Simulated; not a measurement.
# Zn6Ge3La2, r2SCAN: a self-consistent calculation at fixed positions

Program: an electronic-structure code (development build), plane waves with its own PAW datasets. The cell is a slab in vacuum. It was generated, and needn't be a real material.

## Input

Lengths are in Å, energies in eV and positions fractional. Keys for the starting density, mixing and convergence are left out.

```yaml
crystal:
  lattice:
    - [4.134332, 0.0, 0.0]
    - [-0.038029, 7.73203, 0.0]
    - [0.0, 0.0, 22.2504493]
  atoms:
    - { symbol: Zn, position: [0.982364, 0.952587, 0.49964567] }
    - { symbol: Zn, position: [0.982206, 0.678214, 0.4472986] }
    - { symbol: Zn, position: [0.997309, 0.649724, 0.55494999] }
    - { symbol: Ge, position: [0.507409, 0.129686, 0.50121255] }
    - { symbol: Ge, position: [0.462876, 0.56897, 0.38201476] }
    - { symbol: Ge, position: [0.49838, 0.560712, 0.61798524] }
    - { symbol: La, position: [0.991695, 0.248472, 0.40053909] }
    - { symbol: La, position: [0.024493, 0.251394, 0.59645062] }
    - { symbol: Zn, position: [0.517392, 0.449706, 0.50680359] }
    - { symbol: Zn, position: [0.478061, 0.883774, 0.58855013] }
    - { symbol: Zn, position: [0.513558, 0.88835, 0.40985691] }
kpoints:
  mp_grid: { grid: [4, 3, 1], shift: [0.5, 0.0, 0.0] }
magnetization:
  spin_polarized: false
scf:
  occupations: { method: fermi_dirac, width: 0.0175 }
  lower_state_search: "off"
hamiltonian:
  pseudopotentials: { kind: paw }
  xc: r2scan
efield:
  axis: 3
  dipole_correction: true
  amplitude: -0.019
basis:
  ecutwfc: 500
```

## Result

- Free energy: -45392.7852 eV per cell, -4126.6168 eV per atom (its zero depends on the PAW datasets)
- Energy extrapolated to zero smearing: -45392.7828 eV per cell
- Valence electrons: 136
- k-points at the start of the run: 6
- Spin: not polarised

Electrons near each atom are the smooth valence density's integral over a sphere (radii in Å: Zn 1.40, Ge 1.40, La 1.40). The spheres may overlap, only waves up to 11 Å⁻¹ are summed, and the values aren't ionic charges.

| Atom | Electrons |
|---|---|
| Zn 1 | 11.51 |
| Zn 2 | 11.39 |
| Zn 3 | 11.39 |
| Ge 4 | 13.18 |
| Ge 5 | 12.83 |
| Ge 6 | 12.94 |
| La 7 | 8.13 |
| La 8 | 8.19 |
| Zn 9 | 11.29 |
| Zn 10 | 11.10 |
| Zn 11 | 11.14 |

Long-wave Fourier components of the smooth valence density, as its integral over the cell times exp(-iG·r), in electrons:

| h k l | d, Å | Re | Im |
|---|---|---|---|
| 0 0 1 | 22.250 | -118 | 0.49 |
| 0 0 2 | 11.125 | 74.2 | -1.18 |
| 0 1 0 | 7.732 | -9.79 | 16.7 |
| 0 0 3 | 7.417 | -24.0 | 2.07 |
| 0 1 1 | 7.304 | 5.93 | -15.4 |
| 0 1 -1 | 7.304 | 4.58 | -12.3 |
| 0 1 2 | 6.349 | 4.06 | 8.98 |
| 0 1 -2 | 6.349 | 6.53 | 3.69 |
| 0 0 4 | 5.563 | -11.7 | -2.94 |
| 0 1 3 | 5.352 | -13.3 | 0.07 |
| 0 1 -3 | 5.352 | -16.5 | 6.40 |
| 0 1 4 | 4.516 | 15.9 | -8.81 |
| 0 1 -4 | 4.516 | 19.5 | -15.0 |
| 0 0 5 | 4.450 | 22.9 | 3.47 |

This state isn't known to be the ground state.
